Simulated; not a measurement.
# H4K2N2, PBE: a self-consistent calculation at fixed positions

Program: an electronic-structure code (development build), plane waves with its own PAW datasets. The cell is strained, with displaced atoms. It was generated, and needn't be a real material.

## Input

Lengths are in Å, energies in eV and positions fractional. Keys for the starting density, mixing and convergence are left out.

```yaml
crystal:
  lattice:
    - [4.694752, -0.037682, 0.006631]
    - [-0.032078, 3.911486, -0.034079]
    - [-0.63483, -0.048876, 6.133252]
  atoms:
    - { symbol: H, position: [0.282659, 0.02793, 0.871718] }
    - { symbol: H, position: [0.733762, 0.551673, 0.11231] }
    - { symbol: H, position: [0.663782, 0.951918, 0.13317] }
    - { symbol: H, position: [0.284928, 0.487985, 0.866987] }
    - { symbol: K, position: [0.208024, 0.231975, 0.290255] }
    - { symbol: K, position: [0.766784, 0.718922, 0.690236] }
    - { symbol: "N", position: [0.292549, 0.24137, 0.770891] }
    - { symbol: "N", position: [0.719337, 0.730871, 0.219578] }
kpoints:
  mp_grid: { grid: [4, 5, 3], shift: [0.0, 0.0, 0.0] }
magnetization:
  spin_polarized: false
scf:
  occupations: { method: fermi_dirac, width: 0.149 }
  lower_state_search: "off"
hamiltonian:
  pseudopotentials: { kind: paw }
  xc: pbe
total_charge: -1
basis:
  ecutwfc: 420
```

## Result

- Free energy: -3903.6704 eV per cell, -487.9588 eV per atom (its zero depends on the PAW datasets)
- Energy extrapolated to zero smearing: -3903.6212 eV per cell
- Valence electrons: 33
- k-points at the start of the run: 31
- Spin: not polarised

Electrons near each atom are the smooth valence density's integral over a sphere (radii in Å: H 0.66, K 1.40, N 1.02). The spheres may overlap, only waves up to 11 Å⁻¹ are summed, and the values aren't ionic charges.

| Atom | Electrons |
|---|---|
| H 1 | 0.92 |
| H 2 | 1.09 |
| H 3 | 0.94 |
| H 4 | 0.81 |
| K 5 | 7.90 |
| K 6 | 7.90 |
| N 7 | 5.07 |
| N 8 | 5.25 |

Long-wave Fourier components of the smooth valence density, as its integral over the cell times exp(-iG·r), in electrons:

| h k l | d, Å | Re | Im |
|---|---|---|---|
| 0 0 1 | 6.133 | -0.71 | -0.15 |
| 1 0 0 | 4.670 | -0.34 | 0.15 |
| 1 0 -1 | 3.912 | 0.10 | 0.63 |
| 0 1 0 | 3.911 | -0.79 | 0.23 |
| 1 0 1 | 3.546 | -2.66 | -1.58 |
| 0 1 -1 | 3.324 | 2.33 | 0.80 |
| 0 1 1 | 3.272 | -2.03 | -1.15 |
| 0 0 2 | 3.067 | -15.2 | -1.43 |
| 1 -1 0 | 3.025 | 17.2 | -1.62 |
| 1 1 0 | 2.972 | -17.1 | -2.75 |
| 1 -1 -1 | 2.771 | -4.99 | 0.71 |
| 1 1 -1 | 2.760 | 4.49 | 0.32 |
| 1 0 -2 | 2.692 | -9.03 | 0.29 |
| 1 -1 1 | 2.658 | 1.54 | -0.28 |

This state isn't known to be the ground state.
